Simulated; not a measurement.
# SnPd, r2SCAN: a self-consistent calculation at fixed positions

Program: an electronic-structure code (development build), plane waves with its own PAW datasets. The system is an isolated atom, molecule or cluster in a periodic box.

## Input

Lengths are in Å, energies in eV and positions fractional. Keys for the starting density, mixing and convergence are left out.

```yaml
crystal:
  lattice:
    - [11.329883, 0.0, 0.0]
    - [0.0, 11.693681, 0.0]
    - [0.0, 0.0, 11.903381]
  atoms:
    - { symbol: Sn, position: [0.533417, 0.091238, 0.760426] }
    - { symbol: Pd, position: [0.293188, 0.953623, 0.645208] }
kpoints:
  mp_grid: { grid: [1, 1, 1], shift: [0.0, 0.0, 0.0] }
magnetization:
  spin_polarized: false
scf:
  occupations: { method: fermi_dirac, width: 0.0553 }
  lower_state_search: "off"
hamiltonian:
  pseudopotentials: { kind: paw }
  xc: r2scan
basis:
  ecutwfc: 500
```

## Result

- Free energy: -13017.5261 eV per cell, -6508.7631 eV per atom (its zero depends on the PAW datasets)
- Energy extrapolated to zero smearing: -13017.4741 eV per cell
- Valence electrons: 32
- k-points at the start of the run: 1
- Spin: not polarised

Electrons near each atom are the smooth valence density's integral over a sphere (radii in Å: Sn 1.40, Pd 1.40). The spheres may overlap, only waves up to 11 Å⁻¹ are summed, and the values aren't ionic charges.

| Atom | Electrons |
|---|---|
| Sn 1 | 11.90 |
| Pd 2 | 16.92 |

Long-wave Fourier components of the smooth valence density, as its integral over the cell times exp(-iG·r), in electrons:

| h k l | d, Å | Re | Im |
|---|---|---|---|
| 0 0 1 | 11.903 | -9.86 | 27.2 |
| 0 1 0 | 11.694 | 28.0 | -2.19 |
| 1 0 0 | 11.330 | -17.6 | -14.1 |
| 0 1 1 | 8.342 | -6.25 | 20.1 |
| 0 1 -1 | 8.342 | -12.3 | -27.0 |
| 1 0 1 | 8.207 | 12.4 | -5.78 |
| 1 0 -1 | 8.207 | -8.29 | 26.2 |
| 1 1 0 | 8.137 | -8.69 | -8.19 |
| 1 -1 0 | 8.137 | -20.9 | -18.8 |
| 1 1 1 | 6.718 | 4.05 | 2.31 |
| 1 1 -1 | 6.718 | -5.18 | 19.0 |
| 1 -1 1 | 6.718 | 20.0 | -10.1 |
| 1 -1 -1 | 6.718 | -10.7 | 26.6 |
| 0 0 2 | 5.952 | -15.8 | -14.0 |

This state isn't known to be the ground state.
